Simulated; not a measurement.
# NiSbDy, PBE: a self-consistent calculation at fixed positions

Program: an electronic-structure code (development build), plane waves with its own PAW datasets. The cell is strained, with displaced atoms. It was generated, and needn't be a real material.

## Input

Lengths are in Å, energies in eV and positions fractional. Keys for the starting density, mixing and convergence are left out.

```yaml
crystal:
  lattice:
    - [0.000157, 3.161685, 3.165654]
    - [3.168317, -0.005713, 3.171523]
    - [3.160312, 3.15955, 0.002292]
  atoms:
    - { symbol: Ni, position: [0.292483, 0.292929, 0.21076] }
    - { symbol: Sb, position: [0.963998, 0.988312, 0.046294] }
    - { symbol: Dy, position: [0.469811, 0.518525, 0.49177] }
kpoints:
  mp_grid: { grid: [5, 5, 5], shift: [0.0, 0.5, 0.0] }
magnetization:
  spin_polarized: false
scf:
  occupations: { method: fermi_dirac }
  lower_state_search: "off"
hamiltonian:
  pseudopotentials: { kind: paw }
  xc: pbe
basis:
  ecutwfc: 420
```

## Result

- Free energy: -22927.8713 eV per cell, -7642.6238 eV per atom (its zero depends on the PAW datasets)
- Energy extrapolated to zero smearing: -22927.4729 eV per cell
- Valence electrons: 53
- k-points at the start of the run: 63
- Spin: not polarised

Electrons near each atom are the smooth valence density's integral over a sphere (radii in Å: Ni 1.38, Sb 1.40, Dy 1.40). The spheres may overlap, only waves up to 11 Å⁻¹ are summed, and the values aren't ionic charges.

| Atom | Electrons |
|---|---|
| Ni 1 | 17.85 |
| Sb 2 | 13.32 |
| Dy 3 | 18.08 |

Long-wave Fourier components of the smooth valence density, as its integral over the cell times exp(-iG·r), in electrons:

| h k l | d, Å | Re | Im |
|---|---|---|---|
| 0 1 0 | 3.662 | -7.94 | -11.9 |
| 1 1 1 | 3.653 | 0.35 | 12.5 |
| 1 0 0 | 3.653 | -7.99 | -14.7 |
| 0 0 1 | 3.650 | -0.82 | -18.1 |
| 1 1 0 | 3.167 | 9.98 | 10.9 |
| 0 1 1 | 3.164 | 8.18 | -2.53 |
| 1 0 1 | 3.163 | 8.02 | 2.83 |
| 1 2 1 | 2.241 | 26.1 | -5.46 |
| 1 -1 0 | 2.240 | 27.4 | 4.00 |
| 0 1 -1 | 2.240 | 25.8 | -4.94 |
| 2 1 1 | 2.237 | 25.5 | -1.48 |
| 1 0 -1 | 2.236 | 25.4 | -1.00 |
| 1 1 2 | 2.234 | 27.4 | -0.62 |
| 1 2 0 | 1.912 | 4.25 | 9.24 |

This state isn't known to be the ground state.
